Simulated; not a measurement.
# LaBi, PBE: a self-consistent calculation at fixed positions

Program: an electronic-structure code (development build), plane waves with its own PAW datasets. The cell is a known structure type with other elements put in, at an estimated volume. It was generated, and needn't be a real material.

## Input

Lengths are in Å, energies in eV and positions fractional. Keys for the starting density, mixing and convergence are left out.

```yaml
crystal:
  lattice:
    - [0.0, 3.270948, 3.270948]
    - [3.270948, 0.0, 3.270948]
    - [3.270948, 3.270948, 0.0]
  atoms:
    - { symbol: La, position: [0.0, 0.0, 0.0] }
    - { symbol: Bi, position: [0.5, 0.5, 0.5] }
kpoints:
  mp_grid: { grid: [5, 5, 5], shift: [0.0, 0.0, 0.0] }
magnetization:
  spin_polarized: false
scf:
  occupations: { method: fermi_dirac }
  lower_state_search: "off"
hamiltonian:
  pseudopotentials: { kind: paw }
  xc: pbe
basis:
  ecutwfc: 420
```

## Result

- Free energy: -18648.7349 eV per cell, -9324.3674 eV per atom (its zero depends on the PAW datasets)
- Energy extrapolated to zero smearing: -18648.7262 eV per cell
- Valence electrons: 26
- k-points at the start of the run: 10
- Spin: not polarised

Electrons near each atom are the smooth valence density's integral over a sphere (radii in Å: La 1.40, Bi 1.40). The spheres may overlap, only waves up to 11 Å⁻¹ are summed, and the values aren't ionic charges.

| Atom | Electrons |
|---|---|
| La 1 | 8.19 |
| Bi 2 | 13.07 |

Long-wave Fourier components of the smooth valence density, as its integral over the cell times exp(-iG·r), in electrons:

| h k l | d, Å | Re | Im |
|---|---|---|---|
| 0 0 1 | 3.777 | -4.34 | 0.00 |
| 0 1 0 | 3.777 | -4.34 | 0.00 |
| 1 0 0 | 3.777 | -4.34 | 0.00 |
| 1 1 1 | 3.777 | -4.34 | 0.00 |
| 0 1 1 | 3.271 | 13.2 | 0.00 |
| 1 0 1 | 3.271 | 13.2 | 0.00 |
| 1 1 0 | 3.271 | 13.2 | 0.00 |
| 0 1 -1 | 2.313 | 7.85 | 0.00 |
| 1 0 -1 | 2.313 | 7.85 | 0.00 |
| 1 1 2 | 2.313 | 7.85 | 0.00 |
| 1 2 1 | 2.313 | 7.85 | 0.00 |
| 1 -1 0 | 2.313 | 7.85 | 0.00 |
| 2 1 1 | 2.313 | 7.85 | 0.00 |
| 0 1 2 | 1.972 | -2.78 | 0.00 |

This state isn't known to be the ground state.
